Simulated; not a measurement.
# Sr4Zn4As6, PBE: a self-consistent calculation at fixed positions

Program: an electronic-structure code (development build), plane waves with its own PAW datasets. The cell is strained, with displaced atoms. It was generated, and needn't be a real material.

## Input

Lengths are in Å, energies in eV and positions fractional. Keys for the starting density, mixing and convergence are left out.

```yaml
crystal:
  lattice:
    - [-0.013796, 4.332876, -0.021021]
    - [8.185348, -2.192594, 0.053156]
    - [-1.100202, 2.217162, -9.744602]
  atoms:
    - { symbol: Sr, position: [0.209659, 0.835689, 0.289812] }
    - { symbol: Sr, position: [0.768706, 0.173246, 0.653039] }
    - { symbol: Sr, position: [0.384921, 0.735883, 0.942588] }
    - { symbol: Sr, position: [0.615441, 0.234468, 0.07831] }
    - { symbol: Zn, position: [0.99243, 0.731257, 0.698807] }
    - { symbol: Zn, position: [0.93963, 0.21316, 0.299849] }
    - { symbol: Zn, position: [0.407723, 0.496159, 0.651437] }
    - { symbol: Zn, position: [0.552135, 0.523853, 0.36008] }
    - { symbol: As, position: [0.037339, 0.019847, 0.881981] }
    - { symbol: As, position: [0.943783, 0.979451, 0.110656] }
    - { symbol: As, position: [0.223391, 0.508541, 0.202218] }
    - { symbol: As, position: [0.824993, 0.47803, 0.804459] }
    - { symbol: As, position: [0.344606, 0.268761, 0.442744] }
    - { symbol: As, position: [0.619328, 0.775784, 0.537862] }
kpoints:
  mp_grid: { grid: [5, 3, 2], shift: [0.0, 0.0, 0.0] }
magnetization:
  spin_polarized: false
scf:
  occupations: { method: fermi_dirac, width: 0.0239 }
  lower_state_search: "off"
hamiltonian:
  pseudopotentials: { kind: paw }
  xc: pbe
basis:
  ecutwfc: 420
```

## Result

- Free energy: -56598.4009 eV per cell, -4042.7429 eV per atom (its zero depends on the PAW datasets)
- Energy extrapolated to zero smearing: -56598.4009 eV per cell
- Valence electrons: 178
- k-points at the start of the run: 16
- Spin: not polarised

Electrons near each atom are the smooth valence density's integral over a sphere (radii in Å: Sr 1.40, Zn 1.40, As 1.40). The spheres may overlap, only waves up to 11 Å⁻¹ are summed, and the values aren't ionic charges.

| Atom | Electrons |
|---|---|
| Sr 1 | 8.12 |
| Sr 2 | 8.08 |
| Sr 3 | 8.07 |
| Sr 4 | 8.09 |
| Zn 5 | 11.19 |
| Zn 6 | 11.31 |
| Zn 7 | 11.21 |
| Zn 8 | 11.45 |
| As 9 | 14.16 |
| As 10 | 14.35 |
| As 11 | 14.19 |
| As 12 | 14.19 |
| As 13 | 14.25 |
| As 14 | 14.06 |

Long-wave Fourier components of the smooth valence density, as its integral over the cell times exp(-iG·r), in electrons:

| h k l | d, Å | Re | Im |
|---|---|---|---|
| 0 0 1 | 9.728 | -8.83 | -3.34 |
| 0 1 0 | 8.123 | -12.2 | 0.21 |
| 0 1 -1 | 6.627 | 37.2 | 4.87 |
| 0 1 1 | 5.905 | 4.56 | -2.77 |
| 0 0 2 | 4.864 | -17.3 | -0.65 |
| 0 1 -2 | 4.406 | 13.6 | 3.44 |
| 1 -1 1 | 4.131 | 5.11 | -9.68 |
| 1 0 0 | 4.105 | 9.14 | 0.46 |
| 1 0 1 | 4.070 | 9.56 | 5.03 |
| 1 -1 0 | 4.065 | 29.0 | 10.8 |
| 0 2 0 | 4.061 | 5.72 | -2.25 |
| 0 1 2 | 3.974 | 33.2 | -2.02 |
| 0 2 -1 | 3.914 | 27.8 | -4.26 |
| 0 2 1 | 3.601 | 34.6 | -0.30 |

This state isn't known to be the ground state.
